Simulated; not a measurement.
# O6Cu4Ag4, PBE +U: a self-consistent calculation at fixed positions

Program: an electronic-structure code (development build), plane waves with its own PAW datasets. The cell matches entry 1509784 of the Crystallography Open Database, at 0.995 times its volume per atom.

## Input

Lengths are in Å, energies in eV and positions fractional. Keys for the starting density, mixing and convergence are left out.

```yaml
crystal:
  lattice:
    - [-2.94397332, 2.94397332, 5.34805014]
    - [2.94397332, -2.94397332, 5.34805014]
    - [2.94397332, 2.94397332, -5.34805014]
  atoms:
    - { symbol: O, position: [0.3869, 0.1369, 0.25], spin: 0.0 }
    - { symbol: O, position: [0.1369, 0.3869, 0.75], spin: 0.0 }
    - { symbol: O, position: [0.6131, 0.8631, 0.75], spin: 0.0 }
    - { symbol: O, position: [0.8631, 0.6131, 0.25], spin: 0.0 }
    - { symbol: O, position: [0.625, 0.375, 0.25], spin: 0.0 }
    - { symbol: O, position: [0.375, 0.625, 0.75], spin: 0.0 }
    - { symbol: Cu, position: [0.5, 0.5, 0.0], spin: 1.0 }
    - { symbol: Cu, position: [0.5, 0.0, 0.0], spin: 1.0 }
    - { symbol: Cu, position: [0.0, 0.5, 0.5], spin: -1.0 }
    - { symbol: Cu, position: [0.5, 0.5, 0.5], spin: -1.0 }
    - { symbol: Ag, position: [0.0, 0.0, 0.0], spin: 0.0 }
    - { symbol: Ag, position: [0.0, 0.5, 0.0], spin: 0.0 }
    - { symbol: Ag, position: [0.5, 0.0, 0.5], spin: 0.0 }
    - { symbol: Ag, position: [0.0, 0.0, 0.5], spin: 0.0 }
kpoints:
  mp_grid: { grid: [4, 4, 4], shift: [0.5, 0.5, 0.5] }
magnetization:
  spin_polarized: true
scf:
  occupations: { method: fermi_dirac, width: 0.0435 }
hamiltonian:
  pseudopotentials: { kind: paw }
  xc: pbe
  hubbard:
    projectors: all-electron-ortho-atomic
    sites: [{ species: Cu, l: d, u_eff: 6.16 }]
basis:
  ecutwfc: 420
```

## Result

- Free energy: -60253.0294 eV per cell, -4303.7878 eV per atom (its zero depends on the PAW datasets)
- Energy extrapolated to zero smearing: -60253.0294 eV per cell
- Valence electrons: 188
- k-points at the start of the run: 32 (the crystal's symmetry wasn't imposed)
- Spin: collinear
- Total spin moment of the cell: about 0.0 μB

Electrons near each atom are the smooth valence density's integral over a sphere (radii in Å: O 0.95, Cu 1.40, Ag 1.40). The spheres may overlap, only waves up to 11 Å⁻¹ are summed, and the values aren't ionic charges. The spin moments are the program's own, from other spheres that don't overlap.

| Atom | Electrons | Spin moment, μB |
|---|---|---|
| O 1 | 5.68 | 0.00 |
| O 2 | 5.68 | 0.00 |
| O 3 | 5.68 | 0.00 |
| O 4 | 5.68 | 0.00 |
| O 5 | 5.64 | 0.00 |
| O 6 | 5.64 | 0.00 |
| Cu 7 | 19.08 | 0.59 |
| Cu 8 | 19.08 | 0.59 |
| Cu 9 | 19.08 | -0.59 |
| Cu 10 | 19.08 | -0.59 |
| Ag 11 | 18.11 | 0.00 |
| Ag 12 | 18.11 | 0.00 |
| Ag 13 | 18.11 | 0.00 |
| Ag 14 | 18.11 | 0.00 |

Long-wave Fourier components of the smooth valence density, as its integral over the cell times exp(-iG·r), in electrons:

| h k l | d, Å | Re | Im |
|---|---|---|---|
| 0 1 0 | 5.158 | -10.4 | 0.00 |
| 0 1 -1 | 5.158 | 10.4 | 0.00 |
| 1 0 0 | 5.158 | -10.4 | 0.00 |
| 1 0 -1 | 5.158 | -10.4 | 0.00 |
| 0 2 -1 | 3.285 | 9.01 | 0.00 |
| 1 1 0 | 3.285 | -9.00 | 0.00 |
| 1 1 -2 | 3.285 | 9.00 | 0.00 |
| 2 0 -1 | 3.285 | -9.01 | 0.00 |
| 1 2 -2 | 3.050 | -0.15 | 0.00 |
| 1 2 -1 | 3.050 | -0.15 | 0.00 |
| 2 1 -2 | 3.050 | -0.15 | 0.00 |
| 2 1 -1 | 3.050 | 0.15 | 0.00 |
| 1 -1 1 | 2.944 | -26.2 | 0.00 |
| 1 -1 -1 | 2.944 | 26.2 | 0.00 |

This state isn't known to be the ground state.
